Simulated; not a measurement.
# Mn12Th, LDA +U: a self-consistent calculation at fixed positions

Program: an electronic-structure code (development build), plane waves with its own PAW datasets. The cell is disordered. It was generated, and needn't be a real material.

## Input

Lengths are in Å, energies in eV and positions fractional. Keys for the starting density, mixing and convergence are left out.

```yaml
crystal:
  lattice:
    - [5.11578, 0.728798, 0.684978]
    - [0.360504, 5.916545, -0.214245]
    - [-0.689986, 1.024438, 6.978717]
  atoms:
    - { symbol: Mn, position: [0.080747, 0.868277, 0.842386] }
    - { symbol: Mn, position: [0.71465, 0.74412, 0.423183] }
    - { symbol: Mn, position: [0.688498, 0.709742, 0.789915] }
    - { symbol: Mn, position: [0.12464, 0.605884, 0.59595] }
    - { symbol: Th, position: [0.417661, 0.149841, 0.643896] }
    - { symbol: Mn, position: [0.473101, 0.419739, 0.980049] }
    - { symbol: Mn, position: [0.416659, 0.885663, 0.071807] }
    - { symbol: Mn, position: [0.001271, 0.395115, 0.323227] }
    - { symbol: Mn, position: [0.980463, 0.017903, 0.489051] }
    - { symbol: Mn, position: [0.404345, 0.544666, 0.305199] }
    - { symbol: Mn, position: [0.871808, 0.309435, 0.723723] }
    - { symbol: Mn, position: [0.608053, 0.138693, 0.258865] }
    - { symbol: Mn, position: [0.997987, 0.175312, 0.052504] }
kpoints:
  mp_grid: { grid: [4, 3, 3], shift: [0.5, 0.0, 0.0] }
magnetization:
  spin_polarized: false
scf:
  occupations: { method: fermi_dirac, width: 0.0115 }
  lower_state_search: "off"
hamiltonian:
  pseudopotentials: { kind: paw }
  xc: lda
  hubbard:
    projectors: all-electron-ortho-atomic
    sites: [{ species: Mn, l: d, u_eff: 4.43 }]
basis:
  ecutwfc: 420
```

## Result

- Free energy: -58894.1186 eV per cell, -4530.3168 eV per atom (its zero depends on the PAW datasets)
- Energy extrapolated to zero smearing: -58894.1168 eV per cell
- Valence electrons: 192
- k-points at the start of the run: 18
- Spin: not polarised

Electrons near each atom are the smooth valence density's integral over a sphere (radii in Å: Mn 1.40, Th 1.40). The spheres may overlap, only waves up to 11 Å⁻¹ are summed, and the values aren't ionic charges.

| Atom | Electrons |
|---|---|
| Mn 1 | 14.61 |
| Mn 2 | 14.66 |
| Mn 3 | 14.61 |
| Mn 4 | 14.76 |
| Th 5 | 8.74 |
| Mn 6 | 14.35 |
| Mn 7 | 14.45 |
| Mn 8 | 14.56 |
| Mn 9 | 14.75 |
| Mn 10 | 14.65 |
| Mn 11 | 14.74 |
| Mn 12 | 14.70 |
| Mn 13 | 14.49 |

Eigenvalues of the Hubbard occupation matrices (for one spin):

- Mn 1 3d: 0.17 0.26 0.78 0.82 0.90
- Mn 2 3d: 0.17 0.39 0.75 0.80 0.87
- Mn 3 3d: 0.15 0.33 0.79 0.83 0.86
- Mn 4 3d: 0.18 0.29 0.79 0.84 0.86
- Mn 6 3d: 0.09 0.15 0.87 0.88 0.91
- Mn 7 3d: 0.10 0.24 0.80 0.88 0.90
- Mn 8 3d: 0.19 0.27 0.76 0.85 0.88
- Mn 9 3d: 0.21 0.42 0.67 0.82 0.84
- Mn 10 3d: 0.17 0.27 0.82 0.83 0.86
- Mn 11 3d: 0.19 0.31 0.79 0.82 0.85
- Mn 12 3d: 0.22 0.30 0.77 0.81 0.86
- Mn 13 3d: 0.10 0.26 0.79 0.87 0.91

Long-wave Fourier components of the smooth valence density, as its integral over the cell times exp(-iG·r), in electrons:

| h k l | d, Å | Re | Im |
|---|---|---|---|
| 0 0 1 | 7.045 | -7.07 | -1.43 |
| 0 1 0 | 5.792 | -2.21 | -0.82 |
| 1 0 0 | 5.110 | 9.07 | 8.61 |
| 0 1 1 | 4.697 | -5.50 | -7.46 |
| 0 1 -1 | 4.281 | 23.7 | -10.2 |
| 1 1 0 | 4.254 | 12.8 | -8.97 |
| 1 0 1 | 4.207 | -24.5 | 10.7 |
| 1 0 -1 | 4.069 | -18.4 | -31.1 |
| 1 1 1 | 3.811 | 21.3 | -14.1 |
| 0 0 2 | 3.523 | -4.61 | 12.0 |
| 1 -1 0 | 3.515 | 5.57 | 18.0 |
| 1 1 -1 | 3.493 | 11.9 | -21.1 |
| 1 -1 -1 | 3.188 | -21.2 | -13.6 |
| 0 1 2 | 3.144 | -0.19 | -4.01 |

A later search on this cell and these settings reached a state 6.7 meV per atom lower, so the state above isn't the ground state.
